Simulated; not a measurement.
# K2Rh4P4, r2SCAN: a self-consistent calculation at fixed positions

Program: an electronic-structure code (development build), plane waves with its own PAW datasets. The cell is disordered. It was generated, and needn't be a real material.

## Input

Lengths are in Å, energies in eV and positions fractional. Keys for the starting density, mixing and convergence are left out.

```yaml
crystal:
  lattice:
    - [5.141466, 0.877617, 0.621234]
    - [1.573964, 7.191741, -1.346009]
    - [0.044504, -0.038371, 6.248409]
  atoms:
    - { symbol: K, position: [0.068505, 0.946573, 0.668121] }
    - { symbol: K, position: [0.394925, 0.594501, 0.938251] }
    - { symbol: Rh, position: [0.433347, 0.156812, 0.876903] }
    - { symbol: Rh, position: [0.328085, 0.240291, 0.456033] }
    - { symbol: Rh, position: [0.506097, 0.537226, 0.390518] }
    - { symbol: Rh, position: [0.067601, 0.044331, 0.19041] }
    - { symbol: P, position: [0.951751, 0.549492, 0.726709] }
    - { symbol: P, position: [0.811285, 0.304125, 0.562014] }
    - { symbol: P, position: [0.016021, 0.411517, 0.168174] }
    - { symbol: P, position: [0.659114, 0.793221, 0.588198] }
kpoints:
  mp_grid: { grid: [4, 3, 3], shift: [0.5, 0.5, 0.5] }
magnetization:
  spin_polarized: false
scf:
  occupations: { method: methfessel_paxton, width: 0.05 }
  lower_state_search: "off"
hamiltonian:
  pseudopotentials: { kind: paw }
  xc: r2scan
basis:
  ecutwfc: 500
```

## Result

- Free energy: -31777.4458 eV per cell, -3177.7446 eV per atom (its zero depends on the PAW datasets)
- Energy extrapolated to zero smearing: -31777.4455 eV per cell
- Valence electrons: 106
- k-points at the start of the run: 18
- Spin: not polarised

Electrons near each atom are the smooth valence density's integral over a sphere (radii in Å: K 1.40, Rh 1.40, P 1.39). The spheres may overlap, only waves up to 11 Å⁻¹ are summed, and the values aren't ionic charges.

| Atom | Electrons |
|---|---|
| K 1 | 8.02 |
| K 2 | 7.97 |
| Rh 3 | 15.94 |
| Rh 4 | 16.02 |
| Rh 5 | 16.13 |
| Rh 6 | 15.97 |
| P 7 | 4.48 |
| P 8 | 4.54 |
| P 9 | 4.16 |
| P 10 | 4.39 |

Long-wave Fourier components of the smooth valence density, as its integral over the cell times exp(-iG·r), in electrons:

| h k l | d, Å | Re | Im |
|---|---|---|---|
| 0 1 0 | 6.812 | 2.63 | -22.9 |
| 0 0 1 | 6.013 | -12.1 | -3.74 |
| 0 1 -1 | 5.178 | 15.2 | -1.50 |
| 1 1 0 | 4.908 | 6.14 | -4.47 |
| 1 0 0 | 4.827 | -14.0 | -23.8 |
| 1 0 1 | 4.205 | 2.04 | -8.84 |
| 0 1 1 | 4.045 | 7.39 | 6.28 |
| 1 1 1 | 3.862 | -13.2 | -12.9 |
| 1 1 -1 | 3.745 | 12.2 | 16.1 |
| 1 2 0 | 3.466 | 2.22 | 20.6 |
| 1 0 -1 | 3.438 | 7.99 | 4.69 |
| 0 2 0 | 3.406 | 9.94 | -22.5 |
| 1 -1 0 | 3.382 | 32.9 | -13.8 |
| 1 -1 1 | 3.349 | -6.86 | -16.9 |

This state isn't known to be the ground state.
